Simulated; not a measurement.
# Pt6Eu2As2, a composed functional: a self-consistent calculation at fixed positions

Program: an electronic-structure code (development build), plane waves with its own PAW datasets. The cell is a known structure type with other elements put in, then strained and with its atoms displaced. It was generated, and needn't be a real material.

## Input

Lengths are in Å, energies in eV and positions fractional. Keys for the starting density, mixing and convergence are left out.

```yaml
crystal:
  lattice:
    - [5.69581, -0.036252, -0.033233]
    - [-0.036252, 5.653752, -0.008654]
    - [-0.03136, -0.008167, 5.42933]
  atoms:
    - { symbol: Pt, position: [0.999226, 0.503924, 0.156716] }
    - { symbol: Pt, position: [0.493689, 0.000478, 0.863839] }
    - { symbol: Pt, position: [0.27557, 0.216864, 0.528478] }
    - { symbol: Pt, position: [0.259311, 0.734206, 0.51384] }
    - { symbol: Pt, position: [0.722917, 0.758632, 0.496187] }
    - { symbol: Pt, position: [0.773842, 0.246802, 0.504693] }
    - { symbol: Eu, position: [0.997825, 0.970782, 0.007998] }
    - { symbol: Eu, position: [0.511501, 0.488594, 0.002398] }
    - { symbol: As, position: [0.012487, 0.489454, 0.701349] }
    - { symbol: As, position: [0.504482, 0.969592, 0.28442] }
kpoints:
  mp_grid: { grid: [3, 3, 4], shift: [0.0, 0.0, 0.0] }
magnetization:
  spin_polarized: false
scf:
  occupations: { method: fermi_dirac, width: 0.0391 }
  lower_state_search: standard
hamiltonian:
  pseudopotentials: { kind: paw }
  xc: { exchange: r2scan, correlation: pbe }
basis:
  ecutwfc: 500
```

## Result

- Free energy: -102486.8168 eV per cell, -10248.6817 eV per atom (its zero depends on the PAW datasets)
- Energy extrapolated to zero smearing: -102486.8028 eV per cell
- Valence electrons: 172
- k-points at the start of the run: 19
- Spin: not polarised

Electrons near each atom are the smooth valence density's integral over a sphere (radii in Å: Pt 1.40, Eu 1.40, As 1.40). The spheres may overlap, only waves up to 11 Å⁻¹ are summed, and the values aren't ionic charges.

| Atom | Electrons |
|---|---|
| Pt 1 | 17.24 |
| Pt 2 | 17.43 |
| Pt 3 | 17.33 |
| Pt 4 | 17.47 |
| Pt 5 | 17.52 |
| Pt 6 | 17.36 |
| Eu 7 | 14.74 |
| Eu 8 | 14.73 |
| As 9 | 15.25 |
| As 10 | 15.62 |

Long-wave Fourier components of the smooth valence density, as its integral over the cell times exp(-iG·r), in electrons:

| h k l | d, Å | Re | Im |
|---|---|---|---|
| 1 0 0 | 5.695 | -3.68 | -0.16 |
| 0 1 0 | 5.653 | 2.39 | 3.75 |
| 0 0 1 | 5.429 | -21.4 | 1.73 |
| 1 -1 0 | 4.038 | -27.4 | 2.08 |
| 1 1 0 | 3.987 | -26.6 | -3.03 |
| 1 0 -1 | 3.953 | -4.32 | 0.26 |
| 0 1 -1 | 3.922 | -5.36 | 2.02 |
| 0 1 1 | 3.910 | 5.03 | -0.29 |
| 1 0 1 | 3.907 | 5.90 | 1.38 |
| 1 -1 -1 | 3.249 | 10.7 | -7.63 |
| 1 -1 1 | 3.231 | 13.4 | -6.25 |
| 1 1 -1 | 3.229 | 12.2 | 5.10 |
| 1 1 1 | 3.198 | 9.90 | 5.07 |
| 2 0 0 | 2.848 | 18.2 | 1.86 |

This state isn't known to be the ground state.
